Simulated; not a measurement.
# MnSnIr, PBE: a self-consistent calculation at fixed positions

Program: an electronic-structure code (development build), plane waves with its own PAW datasets. The cell is strained, with displaced atoms. It was generated, and needn't be a real material.

## Input

Lengths are in Å, energies in eV and positions fractional. Keys for the starting density, mixing and convergence are left out.

```yaml
crystal:
  lattice:
    - [0.015337, 3.17903, 3.130302]
    - [3.135114, 0.030564, 3.115075]
    - [3.143145, 3.171834, 0.022534]
  atoms:
    - { symbol: Mn, position: [0.992121, 0.971899, 0.944506] }
    - { symbol: Sn, position: [0.287209, 0.3064, 0.147835] }
    - { symbol: Ir, position: [0.419149, 0.515176, 0.509328] }
kpoints:
  mp_grid: { grid: [5, 5, 5], shift: [0.5, 0.0, 0.0] }
magnetization:
  spin_polarized: false
scf:
  occupations: { method: fermi_dirac }
  lower_state_search: "off"
hamiltonian:
  pseudopotentials: { kind: paw }
  xc: pbe
basis:
  ecutwfc: 420
```

## Result

- Free energy: -21854.6895 eV per cell, -7284.8965 eV per atom (its zero depends on the PAW datasets)
- Energy extrapolated to zero smearing: -21854.5575 eV per cell
- Valence electrons: 46
- k-points at the start of the run: 63
- Spin: not polarised

Electrons near each atom are the smooth valence density's integral over a sphere (radii in Å: Mn 1.40, Sn 1.40, Ir 1.40). The spheres may overlap, only waves up to 11 Å⁻¹ are summed, and the values aren't ionic charges.

| Atom | Electrons |
|---|---|
| Mn 1 | 14.28 |
| Sn 2 | 12.72 |
| Ir 3 | 15.92 |

Long-wave Fourier components of the smooth valence density, as the integral over the cell of the density times exp(-iG·r), in electrons:

| h k l | d, Å | Re | Im |
|---|---|---|---|
| 1 1 1 | 3.645 | -1.83 | 11.6 |
| 1 0 0 | 3.622 | -0.90 | -14.2 |
| 0 0 1 | 3.611 | 4.75 | -2.81 |
| 0 1 0 | 3.598 | -3.56 | -5.59 |
| 1 0 1 | 3.160 | 11.4 | 5.26 |
| 0 1 1 | 3.131 | 11.3 | 1.33 |
| 1 1 0 | 3.111 | 12.7 | 11.3 |
| 1 1 2 | 2.232 | 16.2 | 12.5 |
| 2 1 1 | 2.230 | 17.2 | 9.02 |
| 1 -1 0 | 2.216 | 19.6 | 3.50 |
| 1 2 1 | 2.210 | 18.2 | 5.61 |
| 1 0 -1 | 2.205 | 17.3 | -3.36 |
| 0 1 -1 | 2.204 | 18.0 | -6.58 |
| 2 1 2 | 1.912 | 2.58 | -2.08 |

This state isn't known to be the ground state. Spin polarisation was switched off, and a magnetic state may lie much lower.
